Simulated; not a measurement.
# Li2O8P2Ni2, a composed functional: a self-consistent calculation at fixed positions

Program: an electronic-structure code (development build), plane waves with its own PAW datasets. The cell matches entry 7222396 of the Crystallography Open Database, at 1.027 times its volume per atom.

## Input

Lengths are in Å, energies in eV and positions fractional. Keys for the starting density, mixing and convergence are left out.

```yaml
crystal:
  lattice:
    - [2.70271147, 4.09956638, 0.0]
    - [2.70271147, -4.09956638, 0.0]
    - [0.0, 0.0, -6.17830359]
  atoms:
    - { symbol: Li, position: [0.675, 0.325, 0.75] }
    - { symbol: Li, position: [0.325, 0.675, 0.25] }
    - { symbol: O, position: [0.246, 0.754, 0.956] }
    - { symbol: O, position: [0.754, 0.246, 0.456] }
    - { symbol: O, position: [0.754, 0.246, 0.044] }
    - { symbol: O, position: [0.246, 0.754, 0.544] }
    - { symbol: P, position: [0.3504, 0.6496, 0.75] }
    - { symbol: P, position: [0.6496, 0.3504, 0.25] }
    - { symbol: O, position: [0.693, 0.761, 0.75] }
    - { symbol: O, position: [0.307, 0.239, 0.25] }
    - { symbol: O, position: [0.761, 0.693, 0.25] }
    - { symbol: O, position: [0.239, 0.307, 0.75] }
    - { symbol: Ni, position: [0.0, 0.0, 0.0] }
    - { symbol: Ni, position: [0.0, 0.0, 0.5] }
kpoints:
  mp_grid: { grid: [4, 4, 3], shift: [0.5, 0.5, 0.0] }
magnetization:
  spin_polarized: false
scf:
  occupations: { method: fermi_dirac }
  lower_state_search: "off"
hamiltonian:
  pseudopotentials: { kind: paw }
  xc: { exchange: { slater: 0.31, pbe: 0.69 }, correlation: vwn5 }
basis:
  ecutwfc: 420
```

## Result

- Free energy: -18164.5557 eV per cell, -1297.4683 eV per atom (its zero depends on the PAW datasets)
- Energy extrapolated to zero smearing: -18164.3928 eV per cell
- Valence electrons: 100
- k-points at the start of the run: 12
- Spin: not polarised

Electrons near each atom are the smooth valence density's integral over a sphere (radii in Å: Li 1.40, O 0.95, P 1.39, Ni 1.38). The spheres may overlap, only waves up to 11 Å⁻¹ are summed, and the values aren't ionic charges.

| Atom | Electrons |
|---|---|
| Li 1 | 3.41 |
| Li 2 | 3.41 |
| O 3 | 5.92 |
| O 4 | 5.92 |
| O 5 | 5.92 |
| O 6 | 5.92 |
| P 7 | 9.74 |
| P 8 | 9.74 |
| O 9 | 5.90 |
| O 10 | 5.90 |
| O 11 | 5.90 |
| O 12 | 5.90 |
| Ni 13 | 17.47 |
| Ni 14 | 17.47 |

Long-wave Fourier components of the smooth valence density, as its integral over the cell times exp(-iG·r), in electrons:

| h k l | d, Å | Re | Im |
|---|---|---|---|
| 0 1 0 | 4.513 | 23.2 | 0.00 |
| 1 0 0 | 4.513 | 23.2 | 0.00 |
| 1 -1 0 | 4.100 | 24.2 | 0.00 |
| 0 1 1 | 3.644 | -5.93 | 0.00 |
| 0 1 -1 | 3.644 | 5.93 | 0.00 |
| 1 0 1 | 3.644 | 5.93 | 0.00 |
| 1 0 -1 | 3.644 | -5.93 | 0.00 |
| 1 -1 1 | 3.416 | -8.21 | 0.00 |
| 1 -1 -1 | 3.416 | 8.21 | 0.00 |
| 0 0 2 | 3.089 | 17.8 | 0.00 |
| 1 1 0 | 2.703 | 32.2 | 0.00 |
| 0 1 2 | 2.549 | 30.3 | 0.00 |
| 0 1 -2 | 2.549 | 30.3 | 0.00 |
| 1 0 2 | 2.549 | 30.3 | 0.00 |

This state isn't known to be the ground state.
